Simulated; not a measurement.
# Ba2CaWO6, r2SCAN +U: a self-consistent calculation at fixed positions

Program: an electronic-structure code (development build), plane waves with its own PAW datasets. The cell is disordered. It was generated, and needn't be a real material.

## Input

Lengths are in Å, energies in eV and positions fractional. Keys for the starting density, mixing and convergence are left out.

```yaml
crystal:
  lattice:
    - [4.833339, 0.060662, 1.076855]
    - [-0.49084, 5.65116, -0.538883]
    - [0.887376, -0.460785, 6.052091]
  atoms:
    - { symbol: Ba, position: [0.23907, 0.192113, 0.868102] }
    - { symbol: Ba, position: [0.873653, 0.928555, 0.383362] }
    - { symbol: Ca, position: [0.444402, 0.277452, 0.327445] }
    - { symbol: W, position: [0.69231, 0.904536, 0.930321] }
    - { symbol: O, position: [0.610912, 0.615, 0.150369] }
    - { symbol: O, position: [0.826014, 0.449175, 0.894242] }
    - { symbol: O, position: [0.139671, 0.55628, 0.334191] }
    - { symbol: O, position: [0.207074, 0.785265, 0.607273] }
    - { symbol: O, position: [0.522131, 0.555659, 0.900133] }
    - { symbol: O, position: [0.299551, 0.737948, 0.841886] }
kpoints:
  mp_grid: { grid: [4, 3, 3], shift: [0.0, 0.5, 0.0] }
magnetization:
  spin_polarized: false
scf:
  occupations: { method: fermi_dirac, width: 0.1168 }
  lower_state_search: "off"
hamiltonian:
  pseudopotentials: { kind: paw }
  xc: r2scan
  hubbard:
    projectors: all-electron-ortho-atomic
    sites: [{ species: W, l: d, u: 2.98, j: 0.67 }]
basis:
  ecutwfc: 500
```

## Result

- Free energy: -27537.8793 eV per cell, -2753.7879 eV per atom (its zero depends on the PAW datasets)
- Energy extrapolated to zero smearing: -27537.7510 eV per cell
- Valence electrons: 80
- k-points at the start of the run: 19
- Spin: not polarised

Electrons near each atom are the smooth valence density's integral over a sphere (radii in Å: Ba 1.40, Ca 1.40, W 1.40, O 0.95). The spheres may overlap, only waves up to 11 Å⁻¹ are summed, and the values aren't ionic charges.

| Atom | Electrons |
|---|---|
| Ba 1 | 7.60 |
| Ba 2 | 7.48 |
| Ca 3 | 8.64 |
| W 4 | 12.36 |
| O 5 | 5.56 |
| O 6 | 5.50 |
| O 7 | 5.49 |
| O 8 | 5.45 |
| O 9 | 5.62 |
| O 10 | 5.51 |

Eigenvalues of the Hubbard occupation matrices (for one spin):

- W 4 5d: 0.24 0.28 0.45 0.74 0.79

Long-wave Fourier components of the smooth valence density, as the integral over the cell of the density times exp(-iG·r), in electrons:

| h k l | d, Å | Re | Im |
|---|---|---|---|
| 0 0 1 | 5.663 | 14.1 | 3.46 |
| 0 1 0 | 5.602 | -2.20 | 11.7 |
| 1 0 0 | 4.628 | -9.50 | -0.17 |
| 1 0 1 | 4.405 | -7.19 | 12.7 |
| 0 1 -1 | 4.341 | 3.37 | -1.76 |
| 1 -1 1 | 3.752 | 4.22 | 0.52 |
| 0 1 1 | 3.700 | -8.79 | 7.16 |
| 1 -1 0 | 3.623 | 6.56 | 2.98 |
| 1 1 0 | 3.515 | 0.94 | 5.70 |
| 1 1 1 | 3.231 | 5.93 | -9.04 |
| 1 0 -1 | 3.098 | -11.3 | 10.1 |
| 1 0 2 | 2.902 | -0.29 | 5.70 |
| 0 0 2 | 2.831 | -0.78 | 23.0 |
| 0 2 0 | 2.801 | -0.04 | 2.50 |

This state isn't known to be the ground state.
